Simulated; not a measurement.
# Sn4Pd4, PBE: a self-consistent calculation at fixed positions

Program: an electronic-structure code (development build), plane waves with its own PAW datasets. The cell is strained, with displaced atoms. It was generated, and needn't be a real material.

## Input

Lengths are in Å, energies in eV and positions fractional. Keys for the starting density, mixing and convergence are left out.

```yaml
crystal:
  lattice:
    - [6.347885, 0.082118, 0.010743]
    - [0.050234, 3.772087, 0.082529]
    - [0.010419, 0.130849, 6.042215]
  atoms:
    - { symbol: Sn, position: [0.588984, 0.250518, 0.184046] }
    - { symbol: Sn, position: [0.915828, 0.251395, 0.684819] }
    - { symbol: Sn, position: [0.096061, 0.754308, 0.323298] }
    - { symbol: Sn, position: [0.414749, 0.741123, 0.82247] }
    - { symbol: Pd, position: [0.189666, 0.260429, 0.006134] }
    - { symbol: Pd, position: [0.32447, 0.242793, 0.499799] }
    - { symbol: Pd, position: [0.672404, 0.732807, 0.49946] }
    - { symbol: Pd, position: [0.813062, 0.745307, 0.989453] }
kpoints:
  mp_grid: { grid: [3, 5, 3], shift: [0.0, 0.5, 0.5] }
magnetization:
  spin_polarized: false
scf:
  occupations: { method: fermi_dirac }
  lower_state_search: "off"
hamiltonian:
  pseudopotentials: { kind: paw }
  xc: pbe
basis:
  ecutwfc: 420
```

## Result

- Free energy: -51991.6447 eV per cell, -6498.9556 eV per atom (its zero depends on the PAW datasets)
- Energy extrapolated to zero smearing: -51991.6224 eV per cell
- Valence electrons: 128
- k-points at the start of the run: 23
- Spin: not polarised

Electrons near each atom are the smooth valence density's integral over a sphere (radii in Å: Sn 1.40, Pd 1.40). The spheres may overlap, only waves up to 11 Å⁻¹ are summed, and the values aren't ionic charges.

| Atom | Electrons |
|---|---|
| Sn 1 | 12.47 |
| Sn 2 | 12.42 |
| Sn 3 | 12.41 |
| Sn 4 | 12.48 |
| Pd 5 | 17.52 |
| Pd 6 | 17.55 |
| Pd 7 | 17.51 |
| Pd 8 | 17.50 |

Long-wave Fourier components of the smooth valence density, as its integral over the cell times exp(-iG·r), in electrons:

| h k l | d, Å | Re | Im |
|---|---|---|---|
| 1 0 0 | 6.346 | -2.91 | -0.77 |
| 0 0 1 | 6.038 | -0.05 | 0.42 |
| 1 0 1 | 4.380 | 7.66 | 1.25 |
| 1 0 -1 | 4.369 | 11.0 | -0.36 |
| 0 1 0 | 3.768 | -2.54 | -0.06 |
| 1 1 0 | 3.278 | -26.1 | -1.65 |
| 0 1 1 | 3.261 | -1.97 | -0.70 |
| 1 -1 0 | 3.204 | 26.7 | -0.77 |
| 2 0 0 | 3.173 | -16.5 | -0.71 |
| 0 1 -1 | 3.136 | 0.58 | 0.64 |
| 0 0 2 | 3.019 | 25.7 | 1.75 |
| 1 1 1 | 2.929 | 22.2 | 1.29 |
| 1 -1 -1 | 2.873 | 24.2 | 1.26 |
| 1 1 -1 | 2.835 | -24.6 | 2.65 |

This state isn't known to be the ground state.
